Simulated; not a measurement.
# Hg4Nd2, PBE: a self-consistent calculation at fixed positions

Program: an electronic-structure code (development build), plane waves with its own PAW datasets. The cell is a known structure type with other elements put in, at an estimated volume. It was generated, and needn't be a real material.

## Input

Lengths are in Å, energies in eV and positions fractional. Keys for the starting density, mixing and convergence are left out.

```yaml
crystal:
  lattice:
    - [-2.591097, 4.175516, 4.258372]
    - [5.182194, 0.0, 0.0]
    - [2.591097, 4.175516, -4.258372]
  atoms:
    - { symbol: Hg, position: [0.21, 0.159, 0.892] }
    - { symbol: Hg, position: [0.608, 0.159, 0.29] }
    - { symbol: Hg, position: [0.79, 0.841, 0.108] }
    - { symbol: Hg, position: [0.392, 0.841, 0.71] }
    - { symbol: Nd, position: [0.797, 0.547, 0.703] }
    - { symbol: Nd, position: [0.203, 0.453, 0.297] }
kpoints:
  mp_grid: { grid: [3, 4, 3], shift: [0.0, 0.5, 0.0] }
magnetization:
  spin_polarized: false
scf:
  occupations: { method: fermi_dirac }
  lower_state_search: "off"
hamiltonian:
  pseudopotentials: { kind: paw }
  xc: pbe
basis:
  ecutwfc: 420
```

## Result

- Free energy: -69914.3169 eV per cell, -11652.3861 eV per atom (its zero depends on the PAW datasets)
- Energy extrapolated to zero smearing: -69913.5784 eV per cell
- Valence electrons: 108
- k-points at the start of the run: 12
- Spin: not polarised

Electrons near each atom are the smooth valence density's integral over a sphere (radii in Å: Hg 1.40, Nd 1.40). The spheres may overlap, only waves up to 11 Å⁻¹ are summed, and the values aren't ionic charges.

| Atom | Electrons |
|---|---|
| Hg 1 | 18.57 |
| Hg 2 | 18.57 |
| Hg 3 | 18.57 |
| Hg 4 | 18.57 |
| Nd 5 | 11.39 |
| Nd 6 | 11.39 |

Long-wave Fourier components of the smooth valence density, as its integral over the cell times exp(-iG·r), in electrons:

| h k l | d, Å | Re | Im |
|---|---|---|---|
| 0 0 1 | 5.963 | 12.2 | 0.00 |
| 1 0 0 | 5.963 | -12.2 | 0.00 |
| 0 1 0 | 4.427 | 16.5 | 0.00 |
| 1 -1 -1 | 4.427 | 16.5 | 0.00 |
| 1 0 -1 | 4.258 | -10.7 | 0.00 |
| 1 0 1 | 4.176 | 31.7 | 0.00 |
| 0 1 -1 | 3.061 | 22.0 | 0.00 |
| 1 1 0 | 3.061 | -22.0 | 0.00 |
| 1 -1 -2 | 3.061 | 22.0 | 0.00 |
| 2 -1 -1 | 3.061 | -22.0 | 0.00 |
| 0 1 2 | 3.038 | 34.6 | 0.00 |
| 1 1 1 | 3.038 | 34.6 | 0.00 |
| 1 -1 1 | 3.038 | 34.6 | 0.00 |
| 2 -1 0 | 3.038 | 34.6 | 0.00 |

This state isn't known to be the ground state.
